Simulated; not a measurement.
# As4Zr4Pd4, r2SCAN: a self-consistent calculation at fixed positions

Program: an electronic-structure code (development build), plane waves with its own PAW datasets. The cell is a known structure type with other elements put in, then strained and with its atoms displaced. It was generated, and needn't be a real material.

## Input

Lengths are in Å, energies in eV and positions fractional. Keys for the starting density, mixing and convergence are left out.

```yaml
crystal:
  lattice:
    - [6.66456, -0.006887, -0.000684]
    - [-0.004335, 4.184203, 0.010971]
    - [-0.000791, 0.020132, 7.70862]
  atoms:
    - { symbol: As, position: [0.296217, 0.292109, 0.133688] }
    - { symbol: As, position: [0.251244, 0.752177, 0.61177] }
    - { symbol: As, position: [0.759464, 0.293284, 0.376059] }
    - { symbol: As, position: [0.713671, 0.767869, 0.909305] }
    - { symbol: Zr, position: [0.512411, 0.247867, 0.709524] }
    - { symbol: Zr, position: [0.958931, 0.787496, 0.192769] }
    - { symbol: Zr, position: [0.036849, 0.260341, 0.810377] }
    - { symbol: Zr, position: [0.488828, 0.722762, 0.311985] }
    - { symbol: Pd, position: [0.63261, 0.269309, 0.093292] }
    - { symbol: Pd, position: [0.820345, 0.681639, 0.561574] }
    - { symbol: Pd, position: [0.15482, 0.272501, 0.409118] }
    - { symbol: Pd, position: [0.332149, 0.762873, 0.92542] }
kpoints:
  mp_grid: { grid: [3, 4, 3], shift: [0.5, 0.0, 0.5] }
magnetization:
  spin_polarized: false
scf:
  occupations: { method: fermi_dirac }
  lower_state_search: "off"
hamiltonian:
  pseudopotentials: { kind: paw }
  xc: r2scan
basis:
  ecutwfc: 500
```

## Result

- Free energy: -64190.5565 eV per cell, -5349.2130 eV per atom (its zero depends on the PAW datasets)
- Energy extrapolated to zero smearing: -64190.4715 eV per cell
- Valence electrons: 180
- k-points at the start of the run: 19
- Spin: not polarised

Electrons near each atom are the smooth valence density's integral over a sphere (radii in Å: As 1.40, Zr 1.40, Pd 1.40). The spheres may overlap, only waves up to 11 Å⁻¹ are summed, and the values aren't ionic charges.

| Atom | Electrons |
|---|---|
| As 1 | 14.67 |
| As 2 | 14.35 |
| As 3 | 14.75 |
| As 4 | 14.34 |
| Zr 5 | 9.94 |
| Zr 6 | 9.94 |
| Zr 7 | 9.84 |
| Zr 8 | 10.12 |
| Pd 9 | 17.83 |
| Pd 10 | 17.56 |
| Pd 11 | 17.54 |
| Pd 12 | 17.57 |

Long-wave Fourier components of the smooth valence density, as its integral over the cell times exp(-iG·r), in electrons:

| h k l | d, Å | Re | Im |
|---|---|---|---|
| 0 0 1 | 7.708 | 0.70 | -7.73 |
| 1 0 0 | 6.665 | -9.72 | -0.32 |
| 1 0 -1 | 5.042 | -26.3 | -1.80 |
| 1 0 1 | 5.041 | -17.4 | -1.28 |
| 0 1 0 | 4.184 | -13.4 | -0.59 |
| 0 0 2 | 3.854 | 11.5 | 2.38 |
| 0 1 1 | 3.685 | -19.0 | 5.60 |
| 0 1 -1 | 3.669 | 35.8 | -3.74 |
| 1 -1 0 | 3.547 | 1.95 | -3.85 |
| 1 1 0 | 3.540 | -2.32 | -4.22 |
| 1 0 -2 | 3.337 | 3.60 | -1.31 |
| 1 0 2 | 3.336 | -3.18 | 10.4 |
| 2 0 0 | 3.332 | -35.9 | -0.89 |
| 1 -1 -1 | 3.228 | 2.58 | 10.3 |

This state isn't known to be the ground state.
